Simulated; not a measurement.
# Pt4In2Cs4, PBE: a self-consistent calculation at fixed positions

Program: an electronic-structure code (development build), plane waves with its own PAW datasets. The cell is a known structure type with other elements put in, at an estimated volume. It was generated, and needn't be a real material.

## Input

Lengths are in Å, energies in eV and positions fractional. Keys for the starting density, mixing and convergence are left out.

```yaml
crystal:
  lattice:
    - [5.467129, 3.189336, 0.0]
    - [5.467129, -3.189336, 0.0]
    - [2.01451, 0.0, -8.609205]
  atoms:
    - { symbol: Pt, position: [0.27382, 0.99836, 0.99744] }
    - { symbol: Pt, position: [0.00164, 0.72618, 0.50256] }
    - { symbol: Pt, position: [0.72618, 0.00164, 0.00256] }
    - { symbol: Pt, position: [0.99836, 0.27382, 0.49744] }
    - { symbol: In, position: [0.1312, 0.8688, 0.75] }
    - { symbol: In, position: [0.8688, 0.1312, 0.25] }
    - { symbol: Cs, position: [0.49302, 0.21062, 0.64778] }
    - { symbol: Cs, position: [0.78938, 0.50698, 0.85222] }
    - { symbol: Cs, position: [0.50698, 0.78938, 0.35222] }
    - { symbol: Cs, position: [0.21062, 0.49302, 0.14778] }
kpoints:
  mp_grid: { grid: [4, 4, 2], shift: [0.5, 0.5, 0.0] }
magnetization:
  spin_polarized: false
scf:
  occupations: { method: fermi_dirac }
  lower_state_search: "off"
hamiltonian:
  pseudopotentials: { kind: paw }
  xc: pbe
basis:
  ecutwfc: 420
```

## Result

- Free energy: -83971.1486 eV per cell, -8397.1149 eV per atom (its zero depends on the PAW datasets)
- Energy extrapolated to zero smearing: -83971.1018 eV per cell
- Valence electrons: 134
- k-points at the start of the run: 12
- Spin: not polarised

Electrons near each atom are the smooth valence density's integral over a sphere (radii in Å: Pt 1.40, In 1.40, Cs 1.40). The spheres may overlap, only waves up to 11 Å⁻¹ are summed, and the values aren't ionic charges.

| Atom | Electrons |
|---|---|
| Pt 1 | 16.83 |
| Pt 2 | 16.83 |
| Pt 3 | 16.83 |
| Pt 4 | 16.83 |
| In 5 | 11.40 |
| In 6 | 11.40 |
| Cs 7 | 6.72 |
| Cs 8 | 6.72 |
| Cs 9 | 6.72 |
| Cs 10 | 6.72 |

Long-wave Fourier components of the smooth valence density, as its integral over the cell times exp(-iG·r), in electrons:

| h k l | d, Å | Re | Im |
|---|---|---|---|
| 0 1 0 | 5.472 | 31.5 | 0.00 |
| 1 0 0 | 5.472 | 31.5 | 0.00 |
| 1 1 0 | 5.323 | 5.71 | 0.00 |
| 0 1 1 | 4.884 | 18.6 | 0.00 |
| 1 0 1 | 4.884 | -18.6 | 0.00 |
| 0 1 -1 | 4.391 | 32.0 | 0.00 |
| 1 0 -1 | 4.391 | -32.0 | 0.00 |
| 0 0 2 | 4.305 | 31.2 | 0.00 |
| 1 1 2 | 3.797 | -5.89 | 0.00 |
| 0 1 2 | 3.594 | 4.30 | 0.00 |
| 1 0 2 | 3.594 | 4.30 | 0.00 |
| 0 1 -2 | 3.206 | 16.1 | 0.00 |
| 1 0 -2 | 3.206 | 16.1 | 0.00 |
| 1 -1 0 | 3.189 | -11.3 | 0.00 |

This state isn't known to be the ground state.
